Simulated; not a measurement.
# As4KClB6, r2SCAN: a self-consistent calculation at fixed positions

Program: an electronic-structure code (development build), plane waves with its own PAW datasets. The cell is a known structure type with other elements put in, at an estimated volume. It was generated, and needn't be a real material.

## Input

Lengths are in Å, energies in eV and positions fractional. Keys for the starting density, mixing and convergence are left out.

```yaml
crystal:
  lattice:
    - [5.106055, 0.0, 0.0]
    - [-2.553027, 4.421977, 0.0]
    - [0.0, 0.0, 8.645653]
  atoms:
    - { symbol: As, position: [0.33333, 0.66667, 0.29528] }
    - { symbol: As, position: [0.66667, 0.33333, 0.29528] }
    - { symbol: As, position: [0.33333, 0.66667, 0.70472] }
    - { symbol: As, position: [0.66667, 0.33333, 0.70472] }
    - { symbol: K, position: [0.0, 0.0, 0.0] }
    - { symbol: Cl, position: [0.0, 0.0, 0.5] }
    - { symbol: B, position: [0.5, 0.5, 0.1861] }
    - { symbol: B, position: [0.0, 0.5, 0.1861] }
    - { symbol: B, position: [0.5, 0.0, 0.1861] }
    - { symbol: B, position: [0.5, 0.5, 0.8139] }
    - { symbol: B, position: [0.5, 0.0, 0.8139] }
    - { symbol: B, position: [0.0, 0.5, 0.8139] }
kpoints:
  mp_grid: { grid: [4, 4, 2], shift: [0.0, 0.0, 0.5] }
magnetization:
  spin_polarized: false
scf:
  occupations: { method: fermi_dirac }
  lower_state_search: "off"
hamiltonian:
  pseudopotentials: { kind: paw }
  xc: r2scan
basis:
  ecutwfc: 500
```

## Result

- Free energy: -23001.5067 eV per cell, -1916.7922 eV per atom (its zero depends on the PAW datasets)
- Energy extrapolated to zero smearing: -23001.4015 eV per cell
- Valence electrons: 94
- k-points at the start of the run: 4
- Spin: not polarised

Electrons near each atom are the smooth valence density's integral over a sphere (radii in Å: As 1.40, K 1.40, Cl 1.28, B 1.15). The spheres may overlap, only waves up to 11 Å⁻¹ are summed, and the values aren't ionic charges.

| Atom | Electrons |
|---|---|
| As 1 | 15.30 |
| As 2 | 15.30 |
| As 3 | 15.30 |
| As 4 | 15.30 |
| K 5 | 7.94 |
| Cl 6 | 6.16 |
| B 7 | 3.32 |
| B 8 | 3.32 |
| B 9 | 3.32 |
| B 10 | 3.32 |
| B 11 | 3.32 |
| B 12 | 3.32 |

Long-wave Fourier components of the smooth valence density, as its integral over the cell times exp(-iG·r), in electrons:

| h k l | d, Å | Re | Im |
|---|---|---|---|
| 0 0 1 | 8.646 | -7.80 | 0.00 |
| 0 1 0 | 4.422 | -16.8 | 0.00 |
| 1 0 0 | 4.422 | -16.8 | 0.00 |
| 1 -1 0 | 4.422 | -16.8 | 0.00 |
| 0 0 2 | 4.323 | -37.3 | 0.00 |
| 0 1 1 | 3.937 | 6.39 | 0.00 |
| 0 1 -1 | 3.937 | 6.39 | 0.00 |
| 1 0 1 | 3.937 | 6.39 | 0.00 |
| 1 0 -1 | 3.937 | 6.39 | 0.00 |
| 1 -1 1 | 3.937 | 6.39 | 0.00 |
| 1 -1 -1 | 3.937 | 6.39 | 0.00 |
| 0 1 2 | 3.091 | 28.2 | 0.00 |
| 0 1 -2 | 3.091 | 28.2 | 0.00 |
| 1 0 2 | 3.091 | 28.2 | 0.00 |

This state isn't known to be the ground state.
